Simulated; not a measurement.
# GeSP2O8, a composed functional: a self-consistent calculation at fixed positions

Program: an electronic-structure code (development build), plane waves with its own PAW datasets. The cell is a crystal's, with a point defect. It was generated, and needn't be a real material.

## Input

Lengths are in Å, energies in eV and positions fractional. Keys for the starting density, mixing and convergence are left out.

```yaml
crystal:
  lattice:
    - [3.936774, 2.49861, 0.004716]
    - [3.937926, -2.500418, -0.003777]
    - [0.657568, -0.013012, -7.586351]
  atoms:
    - { symbol: Ge, position: [0.995859, 0.984152, 0.002215] }
    - { symbol: S, position: [0.978366, 0.000678, 0.512105] }
    - { symbol: P, position: [0.435445, 0.329827, 0.817039] }
    - { symbol: P, position: [0.636609, 0.615908, 0.20673] }
    - { symbol: O, position: [0.24527, 0.254487, 0.951517] }
    - { symbol: O, position: [0.777618, 0.755445, 0.026145] }
    - { symbol: O, position: [0.300449, 0.233124, 0.617383] }
    - { symbol: O, position: [0.680547, 0.683322, 0.380968] }
    - { symbol: O, position: [0.751035, 0.237003, 0.817517] }
    - { symbol: O, position: [0.803215, 0.245873, 0.179664] }
    - { symbol: O, position: [0.268936, 0.727967, 0.186784] }
    - { symbol: O, position: [0.184355, 0.799463, 0.830071] }
kpoints:
  mp_grid: { grid: [4, 4, 3], shift: [0.0, 0.5, 0.0] }
magnetization:
  spin_polarized: false
scf:
  occupations: { method: fermi_dirac }
  lower_state_search: "off"
hamiltonian:
  pseudopotentials: { kind: paw }
  xc: { exchange: rpbe, correlation: pbe }
basis:
  ecutwfc: 420
```

## Result

- Free energy: -11266.9978 eV per cell, -938.9165 eV per atom (its zero depends on the PAW datasets)
- Energy extrapolated to zero smearing: -11266.8853 eV per cell
- Valence electrons: 78
- k-points at the start of the run: 24
- Spin: not polarised

Electrons near each atom are the smooth valence density's integral over a sphere (radii in Å: Ge 1.40, S 1.32, P 1.39, O 0.95). The spheres may overlap, only waves up to 11 Å⁻¹ are summed, and the values aren't ionic charges.

| Atom | Electrons |
|---|---|
| Ge 1 | 15.48 |
| S 2 | 4.51 |
| P 3 | 9.09 |
| P 4 | 9.23 |
| O 5 | 6.05 |
| O 6 | 5.89 |
| O 7 | 5.43 |
| O 8 | 5.90 |
| O 9 | 6.17 |
| O 10 | 5.91 |
| O 11 | 5.86 |
| O 12 | 5.83 |

Long-wave Fourier components of the smooth valence density, as its integral over the cell times exp(-iG·r), in electrons:

| h k l | d, Å | Re | Im |
|---|---|---|---|
| 0 0 1 | 7.586 | 22.9 | 0.45 |
| 0 1 0 | 4.216 | 11.2 | -0.01 |
| 1 0 0 | 4.216 | 10.9 | 1.58 |
| 1 1 0 | 3.923 | 15.7 | -0.48 |
| 0 0 2 | 3.793 | 7.45 | 1.69 |
| 0 1 1 | 3.765 | 20.6 | 5.80 |
| 1 0 1 | 3.755 | 21.3 | 0.88 |
| 1 0 -1 | 3.619 | 1.30 | -0.74 |
| 1 1 1 | 3.614 | 2.79 | 2.55 |
| 0 1 -1 | 3.611 | -3.86 | -3.46 |
| 1 1 -1 | 3.368 | 20.2 | 5.31 |
| 0 1 2 | 2.892 | 8.62 | 0.57 |
| 1 0 2 | 2.883 | 9.25 | -0.98 |
| 1 1 2 | 2.853 | -6.48 | 3.09 |

This state isn't known to be the ground state.
